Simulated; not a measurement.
# Ru4La2F6CdTi, a composed functional +U: a self-consistent calculation at fixed positions

Program: an electronic-structure code (development build), plane waves with its own PAW datasets. The cell is a stack of two films. It was generated, and needn't be a real material.

## Input

Lengths are in Å, energies in eV and positions fractional. Keys for the starting density, mixing and convergence are left out.

```yaml
crystal:
  lattice:
    - [5.516771, 0.065809, 0.031612]
    - [-2.817416, -5.041444, -0.027109]
    - [0.05688, 0.022674, 9.778998]
  atoms:
    - { symbol: Ru, position: [0.149676, 0.757269, 0.070548] }
    - { symbol: Ru, position: [0.663196, 0.77683, 0.071691] }
    - { symbol: Ru, position: [0.664644, 0.2645, 0.078215] }
    - { symbol: Ru, position: [0.513649, 0.918668, 0.295434] }
    - { symbol: La, position: [0.153263, 0.242378, 0.247351] }
    - { symbol: La, position: [0.857443, 0.602667, 0.348016] }
    - { symbol: F, position: [0.602052, 0.910611, 0.555494] }
    - { symbol: F, position: [0.198163, 0.953186, 0.67021] }
    - { symbol: F, position: [0.819253, 0.122974, 0.860437] }
    - { symbol: F, position: [0.807223, 0.522284, 0.591144] }
    - { symbol: F, position: [0.945109, 0.764367, 0.921449] }
    - { symbol: F, position: [0.305369, 0.646412, 0.744756] }
    - { symbol: Cd, position: [0.226707, 0.704554, 0.565151] }
    - { symbol: Ti, position: [0.523564, 0.357274, 0.808385] }
kpoints:
  mp_grid: { grid: [4, 4, 2], shift: [0.0, 0.0, 0.5] }
magnetization:
  spin_polarized: false
scf:
  occupations: { method: fermi_dirac }
  lower_state_search: "off"
hamiltonian:
  pseudopotentials: { kind: paw }
  xc: { exchange: r2scan, correlation: pbesol }
  hubbard:
    projectors: all-electron-ortho-atomic
    sites: [{ species: Ti, l: d, u_eff: 3.6 }]
total_charge: 2
basis:
  ecutwfc: 500
```

## Result

- Free energy: -51803.6630 eV per cell, -3700.2616 eV per atom (its zero depends on the PAW datasets)
- Energy extrapolated to zero smearing: -51803.4591 eV per cell
- Valence electrons: 158
- k-points at the start of the run: 16
- Spin: not polarised

Electrons near each atom are the smooth valence density's integral over a sphere (radii in Å: Ru 1.40, La 1.40, F 0.96, Cd 1.40, Ti 1.40). The spheres may overlap, only waves up to 11 Å⁻¹ are summed, and the values aren't ionic charges.

| Atom | Electrons |
|---|---|
| Ru 1 | 15.11 |
| Ru 2 | 14.82 |
| Ru 3 | 14.80 |
| Ru 4 | 14.92 |
| La 5 | 8.15 |
| La 6 | 8.22 |
| F 7 | 6.75 |
| F 8 | 6.81 |
| F 9 | 6.57 |
| F 10 | 6.74 |
| F 11 | 6.76 |
| F 12 | 6.76 |
| Cd 13 | 19.98 |
| Ti 14 | 9.86 |

Eigenvalues of the Hubbard occupation matrices (for one spin):

- Ti 14 3d: 0.03 0.04 0.05 0.08 0.77

Long-wave Fourier components of the smooth valence density, as its integral over the cell times exp(-iG·r), in electrons:

| h k l | d, Å | Re | Im |
|---|---|---|---|
| 0 0 1 | 9.778 | 12.1 | -6.83 |
| 0 1 0 | 5.007 | 3.79 | 38.8 |
| 0 0 2 | 4.889 | 7.00 | -28.5 |
| 1 -1 0 | 4.880 | -34.4 | -9.77 |
| 1 0 0 | 4.784 | -11.2 | 3.04 |
| 0 1 -1 | 4.465 | 4.34 | -1.76 |
| 0 1 1 | 4.449 | 4.26 | -22.3 |
| 1 -1 1 | 4.388 | 21.8 | -5.59 |
| 1 -1 -1 | 4.345 | 7.32 | -9.78 |
| 1 0 1 | 4.310 | 11.7 | 26.1 |
| 1 0 -1 | 4.284 | -11.7 | 17.1 |
| 0 1 -2 | 3.506 | -23.9 | 19.7 |
| 0 1 2 | 3.491 | 15.9 | 24.1 |
| 1 -1 2 | 3.475 | -16.9 | 10.7 |

This state isn't known to be the ground state.
